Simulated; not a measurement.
# Ba, a composed functional: a self-consistent calculation at fixed positions

Program: an electronic-structure code (development build), plane waves with its own PAW datasets. The system is an isolated atom, molecule or cluster in a periodic box.

## Input

Lengths are in Å, energies in eV and positions fractional. Keys for the starting density, mixing and convergence are left out.

```yaml
crystal:
  lattice:
    - [10.236553, 0.0, 0.0]
    - [0.0, 8.963453, 0.0]
    - [0.0, 0.0, 10.782937]
  atoms:
    - { symbol: Ba, position: [0.923643, 0.442108, 0.639691] }
kpoints:
  mp_grid: { grid: [1, 1, 1], shift: [0.0, 0.0, 0.0] }
magnetization:
  spin_polarized: false
scf:
  occupations: { method: fermi_dirac, width: 0.1109 }
  lower_state_search: "off"
hamiltonian:
  pseudopotentials: { kind: paw }
  xc: { exchange: pbe, correlation: lyp }
basis:
  ecutwfc: 420
```

## Result

- Free energy: -5943.4164 eV per cell, -5943.4164 eV per atom (its zero depends on the PAW datasets)
- Energy extrapolated to zero smearing: -5943.4044 eV per cell
- Valence electrons: 10
- k-points at the start of the run: 1
- Spin: not polarised

Electrons near each atom are the smooth valence density's integral over a sphere (radii in Å: Ba 1.40). The spheres may overlap, only waves up to 11 Å⁻¹ are summed, and the values aren't ionic charges.

| Atom | Electrons |
|---|---|
| Ba 1 | 7.18 |

Long-wave Fourier components of the smooth valence density, as its integral over the cell times exp(-iG·r), in electrons:

| h k l | d, Å | Re | Im |
|---|---|---|---|
| 0 0 1 | 10.783 | -5.63 | 6.78 |
| 1 0 0 | 10.237 | 7.72 | 4.01 |
| 0 1 0 | 8.963 | -7.78 | -2.96 |
| 1 0 1 | 7.424 | -7.19 | 3.02 |
| 1 0 -1 | 7.424 | -1.65 | -7.63 |
| 0 1 1 | 6.893 | 6.54 | -3.69 |
| 0 1 -1 | 6.893 | 2.43 | 7.11 |
| 1 1 0 | 6.744 | -4.94 | -5.55 |
| 1 -1 0 | 6.744 | -7.38 | -0.86 |
| 1 1 1 | 5.718 | 6.77 | -0.23 |
| 1 1 -1 | 5.718 | -1.02 | 6.70 |
| 1 -1 1 | 5.718 | 4.90 | -4.67 |
| 1 -1 -1 | 5.718 | 3.70 | 5.68 |
| 0 0 2 | 5.391 | -1.20 | -6.44 |

This state isn't known to be the ground state.
